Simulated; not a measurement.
# BeAuMg, a composed functional: a self-consistent calculation at fixed positions

Program: an electronic-structure code (development build), plane waves with its own PAW datasets. The cell is a known structure type with other elements put in, then strained and with its atoms displaced. It was generated, and needn't be a real material.

## Input

Lengths are in Å, energies in eV and positions fractional. Keys for the starting density, mixing and convergence are left out.

```yaml
crystal:
  lattice:
    - [-0.002878, 2.846279, 2.868048]
    - [2.769165, 0.012047, 2.853123]
    - [2.778912, 2.841102, 0.0023]
  atoms:
    - { symbol: Be, position: [0.995639, 0.046719, 0.024863] }
    - { symbol: Au, position: [0.27065, 0.214658, 0.268462] }
    - { symbol: Mg, position: [0.477901, 0.570353, 0.505571] }
kpoints:
  mp_grid: { grid: [3, 3, 3], shift: [0, 0, 0] }
magnetization:
  spin_polarized: false
scf:
  occupations: { method: gaussian, width: 0.0181 }
hamiltonian:
  pseudopotentials: { kind: paw }
  xc: { preset: r2scan0, exx: 0.161 }
basis:
  ecutwfc: 500
```

## Result

The hybrid ran on the mesh above. Its free energy and density were then corrected to a 6×6×6 mesh, by adding the change that an r2SCAN run showed between the two meshes.

- Free energy: -15179.9892 eV per cell, -5059.9964 eV per atom (its zero depends on the PAW datasets)
- Valence electrons: 31
- k-points at the start of the run: 14
- Spin: not polarised

Electrons near each atom are the smooth valence density's integral over a sphere (radii in Å: Be 1.31, Au 1.40, Mg 1.40). The spheres may overlap, only waves up to 11 Å⁻¹ are summed, and the values aren't ionic charges.

| Atom | Electrons |
|---|---|
| Be 1 | 1.97 |
| Au 2 | 18.34 |
| Mg 3 | 9.88 |

Long-wave Fourier components of the smooth valence density, as its integral over the cell times exp(-iG·r), in electrons:

| h k l | d, Å | Re | Im |
|---|---|---|---|
| 1 0 0 | 3.269 | -8.30 | -13.5 |
| 1 1 1 | 3.264 | -6.11 | 14.7 |
| 0 0 1 | 3.261 | -8.17 | -12.3 |
| 0 1 0 | 3.246 | -3.17 | -9.23 |
| 1 1 0 | 2.859 | -4.11 | -3.27 |
| 1 0 1 | 2.838 | -3.47 | 3.39 |
| 0 1 1 | 2.776 | -4.39 | -4.52 |
| 2 1 1 | 2.020 | 12.7 | -2.24 |
| 0 1 -1 | 2.008 | 11.9 | 0.06 |
| 1 0 -1 | 1.996 | 12.7 | 0.90 |
| 1 2 1 | 1.987 | 10.8 | -2.67 |
| 1 1 2 | 1.987 | 12.2 | -3.06 |
| 1 -1 0 | 1.982 | 11.2 | 0.77 |
| 2 1 0 | 1.723 | -5.05 | 6.09 |

This state isn't known to be the ground state.
